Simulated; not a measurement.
# PrB6, PBE +U: a self-consistent calculation at fixed positions

Program: an electronic-structure code (development build), plane waves with its own PAW datasets. The cell matches entry 5910067 of the Crystallography Open Database, at 1.000 times its volume per atom.

## Input

Lengths are in Å, energies in eV and positions fractional. Keys for the starting density, mixing and convergence are left out.

```yaml
crystal:
  lattice:
    - [4.12119539, 0.0, 0.0]
    - [0.0, 4.12119539, 0.0]
    - [0.0, 0.0, 4.12119539]
  atoms:
    - { symbol: Pr, position: [0.0, 0.0, 0.0], spin: 2.0 }
    - { symbol: B, position: [0.5, 0.5, 0.207] }
    - { symbol: B, position: [0.5, 0.5, 0.793] }
    - { symbol: B, position: [0.207, 0.5, 0.5] }
    - { symbol: B, position: [0.793, 0.5, 0.5] }
    - { symbol: B, position: [0.5, 0.207, 0.5] }
    - { symbol: B, position: [0.5, 0.793, 0.5] }
kpoints:
  mp_grid: { grid: [5, 5, 5], shift: [0.0, 0.0, 0.0] }
magnetization:
  spin_polarized: true
scf:
  occupations: { method: fermi_dirac }
hamiltonian:
  pseudopotentials: { kind: paw }
  xc: pbe
  hubbard:
    projectors: all-electron-ortho-atomic
    sites: [{ species: Pr, l: f, u_eff: 5.63 }]
basis:
  ecutwfc: 420
```

## Result

- Free energy: -7872.6428 eV per cell, -1124.6633 eV per atom (its zero depends on the PAW datasets)
- Energy extrapolated to zero smearing: -7872.6216 eV per cell
- Valence electrons: 31
- k-points at the start of the run: 63 (the crystal's symmetry wasn't imposed)
- Spin: collinear
- Total spin moment of the cell: about 2.1 μB

Electrons near each atom are the smooth valence density's integral over a sphere (radii in Å: Pr 1.40, B 1.15). The spheres may overlap, only waves up to 11 Å⁻¹ are summed, and the values aren't ionic charges. The spin moments are the program's own, from other spheres that don't overlap.

| Atom | Electrons | Spin moment, μB |
|---|---|---|
| Pr 1 | 10.32 | 2.02 |
| B 2 | 3.71 | 0.00 |
| B 3 | 3.71 | 0.00 |
| B 4 | 3.71 | 0.00 |
| B 5 | 3.71 | 0.00 |
| B 6 | 3.71 | 0.00 |
| B 7 | 3.71 | 0.00 |

Eigenvalues of the Hubbard occupation matrices (spin up; spin down):

- Pr 1 4f: 0.01 0.01 0.01 0.02 0.02 1.00 1.00; 0.01 0.01 0.01 0.01 0.01 0.01 0.01

Long-wave Fourier components of the smooth valence density, as its integral over the cell times exp(-iG·r), in electrons:

| h k l | d, Å | Re | Im |
|---|---|---|---|
| 0 0 1 | 4.121 | 0.86 | 0.00 |
| 0 1 0 | 4.121 | 0.86 | 0.00 |
| 1 0 0 | 4.121 | 0.87 | 0.00 |
| 0 1 1 | 2.914 | 6.57 | 0.00 |
| 0 1 -1 | 2.914 | 6.58 | 0.00 |
| 1 0 1 | 2.914 | 6.58 | 0.00 |
| 1 0 -1 | 2.914 | 6.58 | 0.00 |
| 1 1 0 | 2.914 | 6.58 | 0.00 |
| 1 -1 0 | 2.914 | 6.58 | 0.00 |
| 1 1 1 | 2.379 | 5.25 | 0.00 |
| 1 1 -1 | 2.379 | 5.25 | 0.00 |
| 1 -1 1 | 2.379 | 5.25 | 0.00 |
| 1 -1 -1 | 2.379 | 5.25 | 0.00 |
| 0 0 2 | 2.061 | 4.06 | 0.00 |

This state isn't known to be the ground state. An open f shell has many self-consistent states, and a run often ends in a higher one.
